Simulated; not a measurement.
# Rh4Dy2, r2SCAN: a self-consistent calculation at fixed positions

Program: an electronic-structure code (development build), plane waves with its own PAW datasets. The cell is a known structure type with other elements put in, at an estimated volume. It was generated, and needn't be a real material.

## Input

Lengths are in Å, energies in eV and positions fractional. Keys for the starting density, mixing and convergence are left out.

```yaml
crystal:
  lattice:
    - [0.0, 3.846988, 3.846988]
    - [3.846988, 0.0, 3.846988]
    - [3.846988, 3.846988, 0.0]
  atoms:
    - { symbol: Rh, position: [0.625, 0.625, 0.625] }
    - { symbol: Rh, position: [0.125, 0.625, 0.625] }
    - { symbol: Rh, position: [0.625, 0.625, 0.125] }
    - { symbol: Rh, position: [0.625, 0.125, 0.625] }
    - { symbol: Dy, position: [0.0, 0.0, 0.0] }
    - { symbol: Dy, position: [0.25, 0.25, 0.25] }
kpoints:
  mp_grid: { grid: [4, 4, 4], shift: [0.0, 0.0, 0.0] }
magnetization:
  spin_polarized: false
scf:
  occupations: { method: gaussian, width: 0.047 }
  lower_state_search: standard
hamiltonian:
  pseudopotentials: { kind: paw }
  xc: r2scan
basis:
  ecutwfc: 500
```

## Result

- Free energy: -46891.4565 eV per cell, -7815.2428 eV per atom (its zero depends on the PAW datasets)
- Energy extrapolated to zero smearing: -46891.4347 eV per cell
- Valence electrons: 108
- k-points at the start of the run: 36 (the crystal's symmetry wasn't imposed)
- Spin: not polarised

Electrons near each atom are the smooth valence density's integral over a sphere (radii in Å: Rh 1.40, Dy 1.40). The spheres may overlap, only waves up to 11 Å⁻¹ are summed, and the values aren't ionic charges.

| Atom | Electrons |
|---|---|
| Rh 1 | 16.26 |
| Rh 2 | 16.26 |
| Rh 3 | 16.26 |
| Rh 4 | 16.26 |
| Dy 5 | 17.83 |
| Dy 6 | 17.83 |

Long-wave Fourier components of the smooth valence density, as its integral over the cell times exp(-iG·r), in electrons:

| h k l | d, Å | Re | Im |
|---|---|---|---|
| 0 0 1 | 4.442 | -3.64 | 3.64 |
| 0 1 0 | 4.442 | -3.64 | 3.64 |
| 1 0 0 | 4.442 | -3.64 | 3.64 |
| 1 1 1 | 4.442 | -3.64 | -3.64 |
| 0 1 -1 | 2.720 | 23.3 | 0.00 |
| 1 0 -1 | 2.720 | 23.3 | 0.00 |
| 1 1 2 | 2.720 | 23.3 | 0.00 |
| 1 2 1 | 2.720 | 23.3 | 0.00 |
| 1 -1 0 | 2.720 | 23.3 | 0.00 |
| 2 1 1 | 2.720 | 23.3 | 0.00 |
| 0 1 2 | 2.320 | 21.8 | 21.8 |
| 0 2 1 | 2.320 | 21.8 | 21.8 |
| 1 0 2 | 2.320 | 21.8 | 21.8 |
| 1 1 -1 | 2.320 | 21.8 | -21.8 |

This state isn't known to be the ground state.
